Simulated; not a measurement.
# Ga4P4, PBE: a self-consistent calculation at fixed positions

Program: an electronic-structure code (development build), plane waves with its own PAW datasets. The cell is strained, with displaced atoms. It was generated, and needn't be a real material.

## Input

Lengths are in Å, energies in eV and positions fractional. Keys for the starting density, mixing and convergence are left out.

```yaml
crystal:
  lattice:
    - [-2.88988, -0.022958, 2.789874]
    - [2.822999, -5.69212, 2.76891]
    - [2.812356, 5.63556, 2.666434]
  atoms:
    - { symbol: Ga, position: [0.935549, 0.976705, 0.987681] }
    - { symbol: Ga, position: [0.033829, 0.48707, 0.514666] }
    - { symbol: Ga, position: [0.508712, 0.989807, 0.488671] }
    - { symbol: Ga, position: [0.484321, 0.502152, 0.011858] }
    - { symbol: P, position: [0.937184, 0.114685, 0.362463] }
    - { symbol: P, position: [0.98782, 0.62067, 0.876278] }
    - { symbol: P, position: [0.51845, 0.122946, 0.875116] }
    - { symbol: P, position: [0.523104, 0.625784, 0.375988] }
kpoints:
  mp_grid: { grid: [5, 3, 3], shift: [0.5, 0.5, 0.0] }
magnetization:
  spin_polarized: false
scf:
  occupations: { method: cold, width: 0.1798 }
  lower_state_search: "off"
hamiltonian:
  pseudopotentials: { kind: paw }
  xc: pbe
basis:
  ecutwfc: 420
```

## Result

- Free energy: -18157.1929 eV per cell, -2269.6491 eV per atom (its zero depends on the PAW datasets)
- Energy extrapolated to zero smearing: -18157.1929 eV per cell
- Valence electrons: 72
- k-points at the start of the run: 23
- Spin: not polarised

Electrons near each atom are the smooth valence density's integral over a sphere (radii in Å: Ga 1.40, P 1.39). The spheres may overlap, only waves up to 11 Å⁻¹ are summed, and the values aren't ionic charges.

| Atom | Electrons |
|---|---|
| Ga 1 | 12.20 |
| Ga 2 | 12.02 |
| Ga 3 | 12.14 |
| Ga 4 | 12.09 |
| P 5 | 4.59 |
| P 6 | 4.60 |
| P 7 | 4.54 |
| P 8 | 4.55 |

Long-wave Fourier components of the smooth valence density, as its integral over the cell times exp(-iG·r), in electrons:

| h k l | d, Å | Re | Im |
|---|---|---|---|
| 0 1 0 | 6.482 | 0.09 | 1.81 |
| 0 0 1 | 6.394 | 0.24 | 0.05 |
| 0 1 -1 | 5.663 | -0.21 | 2.08 |
| 1 0 0 | 4.014 | -1.17 | 3.50 |
| 0 1 1 | 3.912 | -0.10 | 1.23 |
| 1 0 -1 | 3.456 | -0.71 | 0.90 |
| 1 -1 0 | 3.448 | -0.48 | 7.80 |
| 0 2 -1 | 3.420 | 0.16 | -0.53 |
| 0 1 -2 | 3.381 | 0.22 | -4.43 |
| 1 1 0 | 3.378 | -1.01 | 7.60 |
| 1 0 1 | 3.346 | 0.14 | 6.71 |
| 1 1 -1 | 3.293 | 36.2 | 13.4 |
| 1 -1 1 | 3.257 | 36.9 | -8.84 |
| 0 2 0 | 3.241 | 37.5 | -3.30 |

This state isn't known to be the ground state.
